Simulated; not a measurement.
# SeK2, PBE: a self-consistent calculation at fixed positions

Program: an electronic-structure code (development build), plane waves with its own PAW datasets. The cell is a known structure type with other elements put in, then strained and with its atoms displaced. It was generated, and needn't be a real material.

## Input

Lengths are in Å, energies in eV and positions fractional. Keys for the starting density, mixing and convergence are left out.

```yaml
crystal:
  lattice:
    - [-0.026856, 3.792332, 3.785431]
    - [3.760652, -0.036254, 3.79483]
    - [3.78068, 3.821759, -0.056283]
  atoms:
    - { symbol: Se, position: [0.039883, 0.002293, 0.010859] }
    - { symbol: K, position: [0.277333, 0.238984, 0.217878] }
    - { symbol: K, position: [0.774478, 0.703464, 0.775155] }
kpoints:
  mp_grid: { grid: [4, 4, 4], shift: [0.0, 0.5, 0.0] }
magnetization:
  spin_polarized: false
scf:
  occupations: { method: fermi_dirac }
  lower_state_search: "off"
hamiltonian:
  pseudopotentials: { kind: paw }
  xc: pbe
basis:
  ecutwfc: 420
```

## Result

- Free energy: -8547.8059 eV per cell, -2849.2686 eV per atom (its zero depends on the PAW datasets)
- Energy extrapolated to zero smearing: -8547.8059 eV per cell
- Valence electrons: 34
- k-points at the start of the run: 32
- Spin: not polarised

Electrons near each atom are the smooth valence density's integral over a sphere (radii in Å: Se 1.40, K 1.40). The spheres may overlap, only waves up to 11 Å⁻¹ are summed, and the values aren't ionic charges.

| Atom | Electrons |
|---|---|
| Se 1 | 15.03 |
| K 2 | 7.86 |
| K 3 | 7.86 |

Long-wave Fourier components of the smooth valence density, as its integral over the cell times exp(-iG·r), in electrons:

| h k l | d, Å | Re | Im |
|---|---|---|---|
| 0 0 1 | 4.439 | 15.9 | -0.88 |
| 0 1 0 | 4.408 | 12.1 | -0.46 |
| 1 0 0 | 4.394 | 12.9 | -3.33 |
| 1 1 1 | 4.352 | 11.9 | -4.44 |
| 1 0 1 | 3.825 | 0.14 | -2.26 |
| 1 1 0 | 3.818 | 0.13 | -3.50 |
| 0 1 1 | 3.784 | 0.71 | -3.44 |
| 0 1 -1 | 2.725 | 18.8 | 1.93 |
| 1 0 -1 | 2.704 | 18.7 | -3.48 |
| 1 -1 0 | 2.693 | 18.3 | -5.39 |
| 1 1 2 | 2.687 | 18.0 | -3.39 |
| 2 1 1 | 2.679 | 17.3 | -6.63 |
| 1 2 1 | 2.671 | 18.1 | -1.45 |
| 1 1 -1 | 2.319 | 6.42 | -1.73 |

This state isn't known to be the ground state.
